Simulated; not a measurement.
# Mo, LDA: a self-consistent calculation at fixed positions

Program: an electronic-structure code (development build), plane waves with its own PAW datasets. The cell matches entry 9012432 of the Crystallography Open Database, at 1.022 times its volume per atom.

## Input

Lengths are in Å, energies in eV and positions fractional. Keys for the starting density, mixing and convergence are left out.

```yaml
crystal:
  lattice:
    - [-1.58215928, 1.58215928, 1.58215928]
    - [1.58215928, -1.58215928, 1.58215928]
    - [1.58215928, 1.58215928, -1.58215928]
  atoms:
    - { symbol: Mo, position: [0.0, 0.0, 0.0] }
kpoints:
  mp_grid: { grid: [8, 8, 8], shift: [0.5, 0.5, 0.5] }
magnetization:
  spin_polarized: false
scf:
  occupations: { method: fermi_dirac }
  lower_state_search: "off"
hamiltonian:
  pseudopotentials: { kind: paw }
  xc: lda
basis:
  ecutwfc: 420
```

## Result

- Free energy: -4842.8353 eV per cell, -4842.8353 eV per atom (its zero depends on the PAW datasets)
- Energy extrapolated to zero smearing: -4842.8201 eV per cell
- Valence electrons: 14
- k-points at the start of the run: 26
- Spin: not polarised

Electrons near each atom are the smooth valence density's integral over a sphere (radii in Å: Mo 1.40). The spheres may overlap, only waves up to 11 Å⁻¹ are summed, and the values aren't ionic charges.

| Atom | Electrons |
|---|---|
| Mo 1 | 12.83 |

Long-wave Fourier components of the smooth valence density, as its integral over the cell times exp(-iG·r), in electrons:

| h k l | d, Å | Re | Im |
|---|---|---|---|
| 0 0 1 | 2.237 | 5.22 | 0.00 |
| 0 1 0 | 2.237 | 5.22 | 0.00 |
| 0 1 -1 | 2.237 | 5.22 | 0.00 |
| 1 0 0 | 2.237 | 5.22 | 0.00 |
| 1 0 -1 | 2.237 | 5.22 | 0.00 |
| 1 -1 0 | 2.237 | 5.22 | 0.00 |
| 1 1 -1 | 1.582 | 2.53 | 0.00 |
| 1 -1 1 | 1.582 | 2.53 | 0.00 |
| 1 -1 -1 | 1.582 | 2.53 | 0.00 |
| 0 1 1 | 1.292 | 1.32 | 0.00 |
| 0 1 -2 | 1.292 | 1.32 | 0.00 |
| 0 2 -1 | 1.292 | 1.32 | 0.00 |
| 1 0 1 | 1.292 | 1.32 | 0.00 |
| 1 0 -2 | 1.292 | 1.32 | 0.00 |

This state isn't known to be the ground state.
